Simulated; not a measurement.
# Hg2I4, r2SCAN: a self-consistent calculation at fixed positions

Program: an electronic-structure code (development build), plane waves with its own PAW datasets. The cell matches entry 9015332 of the Crystallography Open Database, at 1.007 times its volume per atom.

## Input

Lengths are in Å, energies in eV and positions fractional. Keys for the starting density, mixing and convergence are left out.

```yaml
crystal:
  lattice:
    - [4.36873567, 0.0, 0.0]
    - [0.0, 4.36873567, 0.0]
    - [0.0, 0.0, 12.33030032]
  atoms:
    - { symbol: Hg, position: [0.25, 0.75, 0.25] }
    - { symbol: Hg, position: [0.75, 0.25, 0.75] }
    - { symbol: I, position: [0.25, 0.25, 0.3915] }
    - { symbol: I, position: [0.25, 0.25, 0.8915] }
    - { symbol: I, position: [0.75, 0.75, 0.6085] }
    - { symbol: I, position: [0.75, 0.75, 0.1085] }
kpoints:
  mp_grid: { grid: [4, 4, 2], shift: [0.0, 0.0, 0.5] }
magnetization:
  spin_polarized: false
scf:
  occupations: { method: fermi_dirac }
  lower_state_search: "off"
hamiltonian:
  pseudopotentials: { kind: paw }
  xc: r2scan
basis:
  ecutwfc: 500
```

## Result

- Free energy: -57769.8045 eV per cell, -9628.3007 eV per atom (its zero depends on the PAW datasets)
- Energy extrapolated to zero smearing: -57769.8044 eV per cell
- Valence electrons: 108
- k-points at the start of the run: 6
- Spin: not polarised

Electrons near each atom are the smooth valence density's integral over a sphere (radii in Å: Hg 1.40, I 1.40). The spheres may overlap, only waves up to 11 Å⁻¹ are summed, and the values aren't ionic charges.

| Atom | Electrons |
|---|---|
| Hg 1 | 18.56 |
| Hg 2 | 18.56 |
| I 3 | 15.09 |
| I 4 | 15.09 |
| I 5 | 15.09 |
| I 6 | 15.09 |

Long-wave Fourier components of the smooth valence density, as its integral over the cell times exp(-iG·r), in electrons:

| h k l | d, Å | Re | Im |
|---|---|---|---|
| 0 0 2 | 6.165 | -23.0 | 0.00 |
| 0 1 1 | 4.118 | 30.4 | 0.00 |
| 0 1 -1 | 4.118 | -30.4 | 0.00 |
| 1 0 1 | 4.118 | -30.4 | 0.00 |
| 1 0 -1 | 4.118 | 30.4 | 0.00 |
| 0 1 2 | 3.564 | 45.2 | 0.00 |
| 0 1 -2 | 3.564 | -45.2 | 0.00 |
| 1 0 2 | 3.564 | 45.2 | 0.00 |
| 1 0 -2 | 3.564 | -45.2 | 0.00 |
| 1 1 0 | 3.089 | -15.7 | 0.00 |
| 1 -1 0 | 3.089 | 15.7 | 0.00 |
| 0 0 4 | 3.083 | -12.4 | 0.00 |
| 0 1 3 | 2.994 | -25.1 | 0.00 |
| 0 1 -3 | 2.994 | 25.1 | 0.00 |

This state isn't known to be the ground state.
